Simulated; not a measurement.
# Cl4Ru, PBE: a self-consistent calculation at fixed positions

Program: an electronic-structure code (development build), plane waves with its own PAW datasets. The cell is a known structure type with other elements put in, then strained and with its atoms displaced. It was generated, and needn't be a real material.

## Input

Lengths are in Å, energies in eV and positions fractional. Keys for the starting density, mixing and convergence are left out.

```yaml
crystal:
  lattice:
    - [3.844913, 4.053951, -0.054298]
    - [3.81107, -4.021722, -0.0524]
    - [0.047906, 0.000812, -3.489457]
  atoms:
    - { symbol: Cl, position: [0.194323, 0.843957, 0.494203] }
    - { symbol: Cl, position: [0.768356, 0.233801, 0.539841] }
    - { symbol: Ru, position: [0.935772, 0.003898, 0.983088] }
    - { symbol: Cl, position: [0.309955, 0.321339, 0.991791] }
    - { symbol: Cl, position: [0.74018, 0.689897, 0.960821] }
kpoints:
  mp_grid: { grid: [3, 3, 5], shift: [0.0, 0.5, 0.5] }
magnetization:
  spin_polarized: false
scf:
  occupations: { method: fermi_dirac }
  lower_state_search: "off"
hamiltonian:
  pseudopotentials: { kind: paw }
  xc: pbe
basis:
  ecutwfc: 420
```

## Result

- Free energy: -10197.2688 eV per cell, -2039.4538 eV per atom (its zero depends on the PAW datasets)
- Energy extrapolated to zero smearing: -10197.1594 eV per cell
- Valence electrons: 44
- k-points at the start of the run: 23
- Spin: not polarised

Electrons near each atom are the smooth valence density's integral over a sphere (radii in Å: Cl 1.28, Ru 1.40). The spheres may overlap, only waves up to 11 Å⁻¹ are summed, and the values aren't ionic charges.

| Atom | Electrons |
|---|---|
| Cl 1 | 6.17 |
| Cl 2 | 6.23 |
| Ru 3 | 15.36 |
| Cl 4 | 6.09 |
| Cl 5 | 6.44 |

Long-wave Fourier components of the smooth valence density, as the integral over the cell of the density times exp(-iG·r), in electrons:

| h k l | d, Å | Re | Im |
|---|---|---|---|
| 1 0 0 | 5.579 | 12.5 | 5.78 |
| 0 1 0 | 5.532 | 12.6 | -1.17 |
| 1 -1 0 | 4.038 | 12.6 | 0.98 |
| 1 1 0 | 3.827 | 12.1 | 4.68 |
| 0 0 1 | 3.489 | 10.6 | 3.26 |
| 1 0 1 | 2.985 | 3.60 | 4.67 |
| 0 1 1 | 2.978 | 4.85 | 0.91 |
| 1 0 -1 | 2.931 | 7.55 | 2.85 |
| 0 1 -1 | 2.925 | 4.13 | -0.43 |
| 2 0 0 | 2.789 | -4.52 | 6.98 |
| 0 2 0 | 2.766 | 0.60 | 2.04 |
| 1 -1 1 | 2.640 | 16.9 | 5.50 |
| 1 -1 -1 | 2.639 | 17.7 | 3.54 |
| 1 1 1 | 2.614 | -2.20 | 5.45 |

This state isn't known to be the ground state.
